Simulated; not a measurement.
# LuKS2, r2SCAN: a self-consistent calculation at fixed positions

Program: an electronic-structure code (development build), plane waves with its own PAW datasets. The cell matches entry 2105802 of the Crystallography Open Database, at 1.019 times its volume per atom.

## Input

Lengths are in Å, energies in eV and positions fractional. Keys for the starting density, mixing and convergence are left out.

```yaml
crystal:
  lattice:
    - [3.973745, 0.0, 0.0]
    - [-1.986872, 3.441369, 0.0]
    - [-1.986872, 1.147123, 7.336011]
  atoms:
    - { symbol: Lu, position: [0.5, 0.5, 0.5] }
    - { symbol: K, position: [0.0, 0.0, 0.0] }
    - { symbol: S, position: [0.23369, 0.76631, 0.70107] }
    - { symbol: S, position: [0.76631, 0.23369, 0.29893] }
kpoints:
  mp_grid: { grid: [5, 5, 3], shift: [0.5, 0.5, 0.0] }
magnetization:
  spin_polarized: false
scf:
  occupations: { method: fermi_dirac, width: 0.0509 }
  lower_state_search: "off"
hamiltonian:
  pseudopotentials: { kind: paw }
  xc: r2scan
basis:
  ecutwfc: 500
```

## Result

- Free energy: -18106.3774 eV per cell, -4526.5943 eV per atom (its zero depends on the PAW datasets)
- Energy extrapolated to zero smearing: -18106.3774 eV per cell
- Valence electrons: 46
- k-points at the start of the run: 24
- Spin: not polarised

Electrons near each atom are the smooth valence density's integral over a sphere (radii in Å: Lu 1.40, K 1.40, S 1.32). The spheres may overlap, only waves up to 11 Å⁻¹ are summed, and the values aren't ionic charges.

| Atom | Electrons |
|---|---|
| Lu 1 | 22.77 |
| K 2 | 7.86 |
| S 3 | 5.43 |
| S 4 | 5.43 |

Long-wave Fourier components of the smooth valence density, as its integral over the cell times exp(-iG·r), in electrons:

| h k l | d, Å | Re | Im |
|---|---|---|---|
| 0 0 1 | 7.336 | -18.4 | 0.00 |
| 0 0 2 | 3.668 | 18.9 | 0.00 |
| 0 1 0 | 3.400 | -12.0 | 0.00 |
| 1 -1 -1 | 3.400 | -12.0 | 0.00 |
| 1 0 0 | 3.400 | -12.0 | 0.00 |
| 0 1 1 | 3.284 | 17.3 | 0.00 |
| 1 0 -1 | 3.284 | 17.3 | 0.00 |
| 1 -1 0 | 3.284 | 17.3 | 0.00 |
| 0 1 -1 | 2.918 | 26.5 | 0.00 |
| 1 -1 -2 | 2.918 | 26.5 | 0.00 |
| 1 0 1 | 2.918 | 26.5 | 0.00 |
| 0 1 2 | 2.711 | -9.40 | 0.00 |
| 1 0 -2 | 2.711 | -9.40 | 0.00 |
| 1 -1 1 | 2.711 | -9.40 | 0.00 |

This state isn't known to be the ground state.
